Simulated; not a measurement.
# Na2Eu2As2S8, a composed functional: a self-consistent calculation at fixed positions

Program: an electronic-structure code (development build), plane waves with its own PAW datasets. The cell is strained, with displaced atoms. It was generated, and needn't be a real material.

## Input

Lengths are in Å, energies in eV and positions fractional. Keys for the starting density, mixing and convergence are left out.

```yaml
crystal:
  lattice:
    - [-10.116813, -0.055083, 0.102244]
    - [-0.062024, -5.294784, 3.445591]
    - [-0.007141, 5.11873, 3.186288]
  atoms:
    - { symbol: Na, position: [0.754608, 0.811892, 0.431778] }
    - { symbol: Na, position: [0.246111, 0.411085, 0.766424] }
    - { symbol: Eu, position: [0.49953, 0.005019, 0.041409] }
    - { symbol: Eu, position: [0.001327, 0.04818, 0.026599] }
    - { symbol: As, position: [0.249226, 0.780601, 0.331329] }
    - { symbol: As, position: [0.748825, 0.328054, 0.794775] }
    - { symbol: S, position: [0.436577, 0.595891, 0.167333] }
    - { symbol: S, position: [0.56851, 0.130367, 0.575098] }
    - { symbol: S, position: [0.060666, 0.608747, 0.200437] }
    - { symbol: S, position: [0.925016, 0.188992, 0.581075] }
    - { symbol: S, position: [0.245709, 0.878877, 0.734414] }
    - { symbol: S, position: [0.731894, 0.732791, 0.876138] }
    - { symbol: S, position: [0.746387, 0.27629, 0.094613] }
    - { symbol: S, position: [0.237783, 0.107047, 0.246467] }
kpoints:
  mp_grid: { grid: [2, 3, 4], shift: [0.0, 0.5, 0.5] }
magnetization:
  spin_polarized: false
scf:
  occupations: { method: fermi_dirac }
  lower_state_search: "off"
hamiltonian:
  pseudopotentials: { kind: paw }
  xc: { exchange: pbe, correlation: pbe }
basis:
  ecutwfc: 420
```

## Result

- Free energy: -37432.9412 eV per cell, -2673.7815 eV per atom (its zero depends on the PAW datasets)
- Energy extrapolated to zero smearing: -37432.0419 eV per cell
- Valence electrons: 130
- k-points at the start of the run: 12
- Spin: not polarised

Electrons near each atom are the smooth valence density's integral over a sphere (radii in Å: Na 1.40, Eu 1.40, As 1.40, S 1.32). The spheres may overlap, only waves up to 11 Å⁻¹ are summed, and the values aren't ionic charges.

| Atom | Electrons |
|---|---|
| Na 1 | 8.30 |
| Na 2 | 8.20 |
| Eu 3 | 14.66 |
| Eu 4 | 14.68 |
| As 5 | 14.42 |
| As 6 | 14.70 |
| S 7 | 5.31 |
| S 8 | 5.30 |
| S 9 | 5.32 |
| S 10 | 5.40 |
| S 11 | 5.36 |
| S 12 | 5.28 |
| S 13 | 5.65 |
| S 14 | 5.38 |

Long-wave Fourier components of the smooth valence density, as its integral over the cell times exp(-iG·r), in electrons:

| h k l | d, Å | Re | Im |
|---|---|---|---|
| 1 0 0 | 10.115 | 0.15 | 0.43 |
| 0 1 0 | 5.722 | 23.2 | -1.93 |
| 0 0 1 | 5.462 | 20.0 | -3.55 |
| 0 1 -1 | 5.201 | -14.0 | 0.05 |
| 2 0 0 | 5.057 | -20.0 | -2.29 |
| 1 1 0 | 5.030 | 16.3 | -6.39 |
| 1 -1 0 | 4.932 | -18.8 | 2.24 |
| 1 0 1 | 4.829 | -18.5 | 4.18 |
| 1 0 -1 | 4.784 | 16.3 | 3.52 |
| 1 1 -1 | 4.644 | 2.66 | -6.93 |
| 1 -1 1 | 4.607 | -1.01 | 1.52 |
| 2 1 0 | 3.833 | 23.5 | -9.78 |
| 2 -1 0 | 3.747 | 21.9 | 7.49 |
| 2 0 1 | 3.732 | 23.6 | -13.8 |

This state isn't known to be the ground state.
